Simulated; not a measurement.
# Pb, a composed functional: a self-consistent calculation at fixed positions

Program: an electronic-structure code (development build), plane waves with its own PAW datasets. The cell matches entry 1531228 of the Crystallography Open Database, at 0.965 times its volume per atom.

## Input

Lengths are in Å, energies in eV and positions fractional. Keys for the starting density, mixing and convergence are left out.

```yaml
crystal:
  lattice:
    - [0.0, 2.44537269, 2.44537269]
    - [2.44537269, 0.0, 2.44537269]
    - [2.44537269, 2.44537269, 0.0]
  atoms:
    - { symbol: Pb, position: [0.0, 0.0, 0.0] }
kpoints:
  mp_grid: { grid: [6, 6, 6], shift: [0.0, 0.0, 0.0] }
magnetization:
  spin_polarized: false
scf:
  occupations: { method: fermi_dirac }
  lower_state_search: "off"
hamiltonian:
  pseudopotentials: { kind: paw }
  xc: { exchange: r2scan, correlation: pbesol }
basis:
  ecutwfc: 500
```

## Result

- Free energy: -11935.3238 eV per cell, -11935.3238 eV per atom (its zero depends on the PAW datasets)
- Energy extrapolated to zero smearing: -11935.3079 eV per cell
- Valence electrons: 14
- k-points at the start of the run: 16
- Spin: not polarised

Electrons near each atom are the smooth valence density's integral over a sphere (radii in Å: Pb 1.40). The spheres may overlap, only waves up to 11 Å⁻¹ are summed, and the values aren't ionic charges.

| Atom | Electrons |
|---|---|
| Pb 1 | 12.00 |

Long-wave Fourier components of the smooth valence density, as its integral over the cell times exp(-iG·r), in electrons:

| h k l | d, Å | Re | Im |
|---|---|---|---|
| 0 0 1 | 2.824 | 7.01 | 0.00 |
| 0 1 0 | 2.824 | 7.01 | 0.00 |
| 1 0 0 | 2.824 | 7.01 | 0.00 |
| 1 1 1 | 2.824 | 7.01 | 0.00 |
| 0 1 1 | 2.445 | 5.83 | 0.00 |
| 1 0 1 | 2.445 | 5.83 | 0.00 |
| 1 1 0 | 2.445 | 5.83 | 0.00 |
| 0 1 -1 | 1.729 | 3.23 | 0.00 |
| 1 0 -1 | 1.729 | 3.23 | 0.00 |
| 1 1 2 | 1.729 | 3.23 | 0.00 |
| 1 2 1 | 1.729 | 3.23 | 0.00 |
| 1 -1 0 | 1.729 | 3.23 | 0.00 |
| 2 1 1 | 1.729 | 3.23 | 0.00 |
| 0 1 2 | 1.475 | 2.17 | 0.00 |

This state isn't known to be the ground state.
